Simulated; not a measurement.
# TeO2La2, r2SCAN with spin-orbit coupling: a self-consistent calculation at fixed positions

Program: an electronic-structure code (development build), plane waves with its own PAW datasets. The cell is strained, with displaced atoms. It was generated, and needn't be a real material.

## Input

Lengths are in Å, energies in eV and positions fractional. Keys for the starting density, mixing and convergence are left out.

```yaml
crystal:
  lattice:
    - [-0.038182, 4.298843, -0.016897]
    - [4.055533, -0.038182, 0.035153]
    - [1.952848, 2.157165, -6.493477]
  atoms:
    - { symbol: Te, position: [0.980341, 0.024367, 0.972117] }
    - { symbol: O, position: [0.235085, 0.754831, 0.496314] }
    - { symbol: O, position: [0.741918, 0.268661, 0.486769] }
    - { symbol: La, position: [0.315009, 0.337464, 0.342577] }
    - { symbol: La, position: [0.660024, 0.63935, 0.684595] }
kpoints:
  mp_grid: { grid: [5, 5, 3], shift: [0.5, 0.0, 0.5] }
magnetization:
  noncollinear: true
  spin_orbit: true
scf:
  occupations: { method: cold, width: 0.0849 }
hamiltonian:
  pseudopotentials: { kind: paw_fr }
  xc: r2scan
basis:
  ecutwfc: 500
```

## Result

- Free energy: -20632.7871 eV per cell, -4126.5574 eV per atom (its zero depends on the PAW datasets)
- Energy extrapolated to zero smearing: -20632.7871 eV per cell
- Valence electrons: 50
- k-points at the start of the run: 38
- Spin: spinor wavefunctions, with every site's spin moment under 0.01 μB

Electrons near each atom are the smooth valence density's integral over a sphere (radii in Å: Te 1.40, O 0.95, La 1.40). The spheres may overlap, only waves up to 11 Å⁻¹ are summed, and the values aren't ionic charges.

| Atom | Electrons |
|---|---|
| Te 1 | 14.21 |
| O 2 | 5.77 |
| O 3 | 5.76 |
| La 4 | 8.33 |
| La 5 | 8.21 |

Long-wave Fourier components of the smooth valence density, as the integral over the cell of the density times exp(-iG·r), in electrons:

| h k l | d, Å | Re | Im |
|---|---|---|---|
| 0 0 1 | 6.502 | -5.60 | 2.55 |
| 1 0 1 | 4.091 | 4.76 | 3.59 |
| 1 0 0 | 4.072 | 6.40 | 1.03 |
| 0 1 0 | 3.890 | 4.28 | -2.24 |
| 0 1 1 | 3.852 | 6.66 | 0.33 |
| 0 0 2 | 3.251 | 14.1 | 5.40 |
| 1 0 2 | 3.064 | 16.5 | 3.57 |
| 1 0 -1 | 3.040 | 17.2 | 0.85 |
| 0 1 -1 | 2.987 | 17.4 | -1.87 |
| 1 -1 0 | 2.977 | 7.77 | 1.26 |
| 0 1 2 | 2.936 | 17.0 | 1.06 |
| 1 1 1 | 2.923 | 7.70 | 1.37 |
| 1 -1 1 | 2.725 | 13.7 | 5.61 |
| 1 -1 -1 | 2.688 | 12.9 | 1.29 |

This state isn't known to be the ground state.
